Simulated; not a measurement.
# Si3ZnN, PBE: a self-consistent calculation at fixed positions

Program: an electronic-structure code (development build), plane waves with its own PAW datasets. The cell is a known structure type with other elements put in, at an estimated volume. It was generated, and needn't be a real material.

## Input

Lengths are in Å, energies in eV and positions fractional. Keys for the starting density, mixing and convergence are left out.

```yaml
crystal:
  lattice:
    - [3.989075, 0.0, 0.0]
    - [0.0, 3.989075, 0.0]
    - [0.0, 0.0, 3.989075]
  atoms:
    - { symbol: Si, position: [0.0, 0.5, 0.5] }
    - { symbol: Si, position: [0.5, 0.0, 0.5] }
    - { symbol: Si, position: [0.5, 0.5, 0.0] }
    - { symbol: Zn, position: [0.0, 0.0, 0.0] }
    - { symbol: "N", position: [0.5, 0.5, 0.5] }
kpoints:
  mp_grid: { grid: [5, 5, 5], shift: [0.0, 0.0, 0.0] }
magnetization:
  spin_polarized: false
scf:
  occupations: { method: methfessel_paxton, width: 0.0104 }
  lower_state_search: "off"
hamiltonian:
  pseudopotentials: { kind: paw }
  xc: pbe
basis:
  ecutwfc: 420
```

## Result

- Free energy: -5606.7978 eV per cell, -1121.3596 eV per atom (its zero depends on the PAW datasets)
- Energy extrapolated to zero smearing: -5606.7977 eV per cell
- Valence electrons: 29
- k-points at the start of the run: 10
- Spin: not polarised

Electrons near each atom are the smooth valence density's integral over a sphere (radii in Å: Si 1.40, Zn 1.40, N 1.02). The spheres may overlap, only waves up to 11 Å⁻¹ are summed, and the values aren't ionic charges.

| Atom | Electrons |
|---|---|
| Si 1 | 3.61 |
| Si 2 | 3.61 |
| Si 3 | 3.61 |
| Zn 4 | 11.29 |
| N 5 | 5.18 |

Long-wave Fourier components of the smooth valence density, as its integral over the cell times exp(-iG·r), in electrons:

| h k l | d, Å | Re | Im |
|---|---|---|---|
| 0 0 1 | 3.989 | 3.81 | 0.00 |
| 0 1 0 | 3.989 | 3.81 | 0.00 |
| 1 0 0 | 3.989 | 3.81 | 0.00 |
| 0 1 1 | 2.821 | 10.5 | 0.00 |
| 0 1 -1 | 2.821 | 10.5 | 0.00 |
| 1 0 1 | 2.821 | 10.5 | 0.00 |
| 1 0 -1 | 2.821 | 10.5 | 0.00 |
| 1 1 0 | 2.821 | 10.5 | 0.00 |
| 1 -1 0 | 2.821 | 10.5 | 0.00 |
| 1 1 1 | 2.303 | 5.31 | 0.00 |
| 1 1 -1 | 2.303 | 5.31 | 0.00 |
| 1 -1 1 | 2.303 | 5.31 | 0.00 |
| 1 -1 -1 | 2.303 | 5.31 | 0.00 |
| 0 0 2 | 1.994 | 8.49 | 0.00 |

This state isn't known to be the ground state.
